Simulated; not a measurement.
# Si2Ca4Ir3, r2SCAN: a self-consistent calculation at fixed positions

Program: an electronic-structure code (development build), plane waves with its own PAW datasets. The cell is a crystal's, with a point defect. It was generated, and needn't be a real material.

## Input

Lengths are in Å, energies in eV and positions fractional. Keys for the starting density, mixing and convergence are left out.

```yaml
crystal:
  lattice:
    - [4.804246, 2.929516, -0.027932]
    - [4.779343, -2.888234, -0.016828]
    - [1.318068, 0.019232, -7.194401]
  atoms:
    - { symbol: Si, position: [0.558715, 0.445343, 0.746291] }
    - { symbol: Si, position: [0.418171, 0.58465, 0.244905] }
    - { symbol: Ca, position: [0.713127, 0.000465, 0.149491] }
    - { symbol: Ca, position: [0.006357, 0.256028, 0.360812] }
    - { symbol: Ca, position: [0.270152, 0.018607, 0.859393] }
    - { symbol: Ca, position: [0.97749, 0.71982, 0.633053] }
    - { symbol: Ir, position: [0.511213, 0.238498, 0.511844] }
    - { symbol: Ir, position: [0.253226, 0.485307, 0.023484] }
    - { symbol: Ir, position: [0.483757, 0.763089, 0.489487] }
kpoints:
  mp_grid: { grid: [4, 4, 3], shift: [0.5, 0.5, 0.0] }
magnetization:
  spin_polarized: false
scf:
  occupations: { method: fermi_dirac }
  lower_state_search: "off"
hamiltonian:
  pseudopotentials: { kind: paw }
  xc: r2scan
basis:
  ecutwfc: 500
```

## Result

- Free energy: -44416.4442 eV per cell, -4935.1605 eV per atom (its zero depends on the PAW datasets)
- Energy extrapolated to zero smearing: -44416.3733 eV per cell
- Valence electrons: 99
- k-points at the start of the run: 24
- Spin: not polarised

Electrons near each atom are the smooth valence density's integral over a sphere (radii in Å: Si 1.40, Ca 1.40, Ir 1.40). The spheres may overlap, only waves up to 11 Å⁻¹ are summed, and the values aren't ionic charges.

| Atom | Electrons |
|---|---|
| Si 1 | 3.77 |
| Si 2 | 3.82 |
| Ca 3 | 8.50 |
| Ca 4 | 8.53 |
| Ca 5 | 8.48 |
| Ca 6 | 8.50 |
| Ir 7 | 16.19 |
| Ir 8 | 16.16 |
| Ir 9 | 16.23 |

Long-wave Fourier components of the smooth valence density, as its integral over the cell times exp(-iG·r), in electrons:

| h k l | d, Å | Re | Im |
|---|---|---|---|
| 0 0 1 | 7.188 | -16.3 | -2.68 |
| 1 0 0 | 4.967 | -20.2 | -14.2 |
| 0 1 0 | 4.932 | -2.81 | -1.92 |
| 1 1 0 | 4.709 | -2.53 | 13.2 |
| 1 1 1 | 4.322 | -0.70 | 11.6 |
| 1 0 1 | 4.293 | 21.1 | -13.3 |
| 0 1 1 | 4.257 | -11.9 | -1.15 |
| 1 0 -1 | 3.906 | 8.06 | -13.0 |
| 0 1 -1 | 3.900 | 1.33 | -2.34 |
| 1 1 -1 | 3.643 | -1.73 | 12.5 |
| 0 0 2 | 3.594 | 26.1 | -3.71 |
| 1 1 2 | 3.152 | 26.3 | 11.4 |
| 1 0 2 | 3.062 | -10.2 | -9.57 |
| 0 1 2 | 3.043 | -0.11 | 3.48 |

This state isn't known to be the ground state.
